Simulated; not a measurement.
# Br2N2Hf2, r2SCAN: a self-consistent calculation at fixed positions

Program: an electronic-structure code (development build), plane waves with its own PAW datasets. The cell is disordered. It was generated, and needn't be a real material.

## Input

Lengths are in Å, energies in eV and positions fractional. Keys for the starting density, mixing and convergence are left out.

```yaml
crystal:
  lattice:
    - [4.97749, 0.20449, -0.277551]
    - [1.331911, 4.998346, 2.181883]
    - [0.485705, 0.085548, 5.611718]
  atoms:
    - { symbol: Br, position: [0.087318, 0.582697, 0.390004] }
    - { symbol: Br, position: [0.624937, 0.438162, 0.406308] }
    - { symbol: "N", position: [0.008906, 0.141833, 0.726275] }
    - { symbol: "N", position: [0.701299, 0.913994, 0.123743] }
    - { symbol: Hf, position: [0.646268, 0.834267, 0.674464] }
    - { symbol: Hf, position: [0.270394, 0.364981, 0.976702] }
kpoints:
  mp_grid: { grid: [4, 4, 4], shift: [0.0, 0.5, 0.0] }
magnetization:
  spin_polarized: false
scf:
  occupations: { method: fermi_dirac, width: 0.0117 }
  lower_state_search: "off"
hamiltonian:
  pseudopotentials: { kind: paw }
  xc: r2scan
basis:
  ecutwfc: 500
```

## Result

- Free energy: -37810.4151 eV per cell, -6301.7358 eV per atom (its zero depends on the PAW datasets)
- Energy extrapolated to zero smearing: -37810.4141 eV per cell
- Valence electrons: 76
- k-points at the start of the run: 32
- Spin: not polarised

Electrons near each atom are the smooth valence density's integral over a sphere (radii in Å: Br 1.40, N 1.02, Hf 1.40). The spheres may overlap, only waves up to 11 Å⁻¹ are summed, and the values aren't ionic charges.

| Atom | Electrons |
|---|---|
| Br 1 | 6.15 |
| Br 2 | 6.14 |
| N 3 | 4.31 |
| N 4 | 4.39 |
| Hf 5 | 23.45 |
| Hf 6 | 23.47 |

Long-wave Fourier components of the smooth valence density, as its integral over the cell times exp(-iG·r), in electrons:

| h k l | d, Å | Re | Im |
|---|---|---|---|
| 0 0 1 | 5.091 | 6.21 | 18.1 |
| 0 1 0 | 4.913 | -5.75 | 1.96 |
| 1 0 0 | 4.811 | -12.1 | 0.59 |
| 0 1 1 | 4.670 | -18.4 | -9.81 |
| 1 1 0 | 4.004 | -31.8 | 14.0 |
| 1 1 1 | 3.682 | -1.53 | 0.91 |
| 1 0 -1 | 3.656 | 8.97 | -17.2 |
| 1 0 1 | 3.357 | -6.21 | -29.2 |
| 1 -1 -1 | 3.096 | 30.4 | -4.57 |
| 1 -1 0 | 3.059 | 22.3 | 29.1 |
| 0 1 -1 | 2.959 | -2.21 | -26.7 |
| 0 1 2 | 2.801 | -2.59 | -35.7 |
| 1 1 -1 | 2.793 | -11.0 | 27.2 |
| 0 2 1 | 2.712 | -9.82 | 1.29 |

This state isn't known to be the ground state.
